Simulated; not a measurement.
# S4Si2, r2SCAN: a self-consistent calculation at fixed positions

Program: an electronic-structure code (development build), plane waves with its own PAW datasets. The cell is a known structure type with other elements put in, then strained and with its atoms displaced. It was generated, and needn't be a real material.

## Input

Lengths are in Å, energies in eV and positions fractional. Keys for the starting density, mixing and convergence are left out.

```yaml
crystal:
  lattice:
    - [0.034998, 5.376513, -0.005909]
    - [5.483329, 0.034998, -0.032675]
    - [2.786422, 2.710685, -4.559933]
  atoms:
    - { symbol: S, position: [0.397517, 0.366514, 0.741434] }
    - { symbol: S, position: [0.635178, 0.121817, 0.251631] }
    - { symbol: S, position: [0.875467, 0.88153, 0.744244] }
    - { symbol: S, position: [0.085938, 0.610423, 0.251998] }
    - { symbol: Si, position: [0.004329, 0.001803, 0.984713] }
    - { symbol: Si, position: [0.732051, 0.238374, 0.515487] }
kpoints:
  mp_grid: { grid: [4, 4, 4], shift: [0.0, 0.5, 0.5] }
magnetization:
  spin_polarized: false
scf:
  occupations: { method: cold, width: 0.045 }
  lower_state_search: "off"
hamiltonian:
  pseudopotentials: { kind: paw }
  xc: r2scan
basis:
  ecutwfc: 500
```

## Result

- Free energy: -4905.4111 eV per cell, -817.5685 eV per atom (its zero depends on the PAW datasets)
- Energy extrapolated to zero smearing: -4905.4111 eV per cell
- Valence electrons: 32
- k-points at the start of the run: 32
- Spin: not polarised

Electrons near each atom are the smooth valence density's integral over a sphere (radii in Å: S 1.32, Si 1.40). The spheres may overlap, only waves up to 11 Å⁻¹ are summed, and the values aren't ionic charges.

| Atom | Electrons |
|---|---|
| S 1 | 5.47 |
| S 2 | 5.40 |
| S 3 | 5.43 |
| S 4 | 5.49 |
| Si 5 | 3.64 |
| Si 6 | 4.02 |

Long-wave Fourier components of the smooth valence density, as its integral over the cell times exp(-iG·r), in electrons:

| h k l | d, Å | Re | Im |
|---|---|---|---|
| 0 1 1 | 4.718 | 2.31 | 2.92 |
| 0 1 0 | 4.669 | 2.35 | -2.66 |
| 1 0 1 | 4.630 | 2.74 | -3.15 |
| 1 0 0 | 4.622 | 2.28 | 3.51 |
| 0 0 1 | 4.540 | -0.50 | 0.29 |
| 1 1 1 | 3.864 | -0.23 | 1.08 |
| 1 -1 0 | 3.814 | -0.07 | -0.91 |
| 1 1 2 | 2.957 | 2.61 | -10.0 |
| 1 -1 -1 | 2.930 | 1.39 | -9.93 |
| 1 1 0 | 2.928 | 1.43 | 10.1 |
| 1 -1 1 | 2.911 | 1.83 | 9.91 |
| 0 2 1 | 2.741 | -7.33 | -0.62 |
| 2 0 1 | 2.688 | -6.74 | -0.12 |
| 0 1 2 | 2.663 | 0.24 | -0.09 |

This state isn't known to be the ground state.
